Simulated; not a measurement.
# Te2Sm2, PBE: a self-consistent calculation at fixed positions

Program: an electronic-structure code (development build), plane waves with its own PAW datasets. The cell is a known structure type with other elements put in, at an estimated volume. It was generated, and needn't be a real material.

## Input

Lengths are in Å, energies in eV and positions fractional. Keys for the starting density, mixing and convergence are left out.

```yaml
crystal:
  lattice:
    - [0.0, 6.24536147, 6.24536147]
    - [3.12268073, 0.0, 3.12268073]
    - [3.12268073, 3.12268073, 0.0]
  atoms:
    - { symbol: Te, position: [0.0, 0.0, 0.0] }
    - { symbol: Te, position: [0.5, 0.0, 0.0] }
    - { symbol: Sm, position: [0.25, 0.5, 0.5] }
    - { symbol: Sm, position: [0.75, 0.5, 0.5] }
kpoints:
  mp_grid: { grid: [3, 5, 5], shift: [0.5, 0.5, 0.5] }
magnetization:
  spin_polarized: true
scf:
  occupations: { method: fermi_dirac }
hamiltonian:
  pseudopotentials: { kind: paw }
  xc: pbe
basis:
  ecutwfc: 420
```

## Result

- Free energy: -30455.5555 eV per cell, -7613.8889 eV per atom (its zero depends on the PAW datasets)
- Energy extrapolated to zero smearing: -30455.3091 eV per cell
- Valence electrons: 64
- k-points at the start of the run: 24
- Spin: collinear
- Total spin moment of the cell: about 11.8 μB

Electrons near each atom are the smooth valence density's integral over a sphere (radii in Å: Te 1.40, Sm 1.40). The spheres may overlap, only waves up to 11 Å⁻¹ are summed, and the values aren't ionic charges. The spin moments are the program's own, from other spheres that don't overlap.

| Atom | Electrons | Spin moment, μB |
|---|---|---|
| Te 1 | 14.31 | -0.06 |
| Te 2 | 14.31 | -0.06 |
| Sm 3 | 13.80 | 5.70 |
| Sm 4 | 13.80 | 5.70 |

Long-wave Fourier components of the smooth valence density, as its integral over the cell times exp(-iG·r), in electrons:

| h k l | d, Å | Re | Im |
|---|---|---|---|
| 2 0 0 | 3.606 | 1.37 | 0.00 |
| 0 0 1 | 3.606 | 1.37 | 0.00 |
| 0 1 0 | 3.606 | 1.37 | 0.00 |
| 2 1 1 | 3.606 | 1.37 | 0.00 |
| 0 1 1 | 3.123 | 37.7 | 0.00 |
| 2 0 1 | 3.123 | 37.7 | 0.00 |
| 2 1 0 | 3.123 | 37.7 | 0.00 |
| 2 0 -1 | 2.208 | 25.8 | 0.00 |
| 2 -1 0 | 2.208 | 25.8 | 0.00 |
| 4 1 1 | 2.208 | 25.8 | 0.00 |
| 0 1 -1 | 2.208 | 25.8 | 0.00 |
| 2 1 2 | 2.208 | 25.8 | 0.00 |
| 2 2 1 | 2.208 | 25.8 | 0.00 |
| 4 0 1 | 1.883 | 1.52 | 0.00 |

This state isn't known to be the ground state. An open f shell has many self-consistent states, and a run often ends in a higher one.
